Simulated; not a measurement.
# ICu, r2SCAN +U: a self-consistent calculation at fixed positions

Program: an electronic-structure code (development build), plane waves with its own PAW datasets. The cell is a slab in vacuum. It was generated, and needn't be a real material.

## Input

Lengths are in Å, energies in eV and positions fractional. Keys for the starting density, mixing and convergence are left out.

```yaml
crystal:
  lattice:
    - [4.503484, 0.0, 0.0]
    - [0.01728, 4.453253, 0.0]
    - [0.0, 0.0, 14.584072]
  atoms:
    - { symbol: I, position: [0.882576, 0.619105, 0.155389] }
    - { symbol: Cu, position: [0.901425, 0.10287, 0.046252] }
kpoints:
  mp_grid: { grid: [4, 4, 1], shift: [0.0, 0.5, 0.0] }
magnetization:
  spin_polarized: false
scf:
  occupations: { method: fermi_dirac }
hamiltonian:
  pseudopotentials: { kind: paw }
  xc: r2scan
  hubbard:
    projectors: all-electron-ortho-atomic
    sites: [{ species: Cu, l: d, u_eff: 4.75 }]
basis:
  ecutwfc: 500
```

## Result

- Free energy: -14157.9311 eV per cell, -7078.9656 eV per atom (its zero depends on the PAW datasets)
- Energy extrapolated to zero smearing: -14157.9311 eV per cell
- Valence electrons: 36
- k-points at the start of the run: 8
- Spin: not polarised

Electrons near each atom are the smooth valence density's integral over a sphere (radii in Å: I 1.40, Cu 1.40). The spheres may overlap, only waves up to 11 Å⁻¹ are summed, and the values aren't ionic charges.

| Atom | Electrons |
|---|---|
| I 1 | 15.03 |
| Cu 2 | 18.03 |

Eigenvalues of the Hubbard occupation matrices (for one spin):

- Cu 2 3d: 0.99 1.00 1.00 1.00 1.00

Long-wave Fourier components of the smooth valence density, as its integral over the cell times exp(-iG·r), in electrons:

| h k l | d, Å | Re | Im |
|---|---|---|---|
| 0 0 1 | 14.584 | 27.2 | -19.2 |
| 0 0 2 | 7.292 | 9.25 | -24.3 |
| 0 0 3 | 4.861 | -2.52 | -16.0 |
| 1 0 0 | 4.503 | 23.3 | 18.5 |
| 0 1 0 | 4.453 | 3.54 | -0.97 |
| 1 0 1 | 4.303 | 28.1 | 2.29 |
| 1 0 -1 | 4.303 | 8.28 | 25.7 |
| 0 1 1 | 4.259 | 11.6 | -0.46 |
| 0 1 -1 | 4.259 | 2.79 | -8.52 |
| 1 0 2 | 3.832 | 20.2 | -10.7 |
| 1 0 -2 | 3.832 | -5.07 | 20.2 |
| 0 1 2 | 3.801 | 16.2 | -9.78 |
| 0 1 -2 | 3.801 | 11.5 | -12.2 |
| 0 0 4 | 3.646 | -2.34 | -6.46 |

This state isn't known to be the ground state.
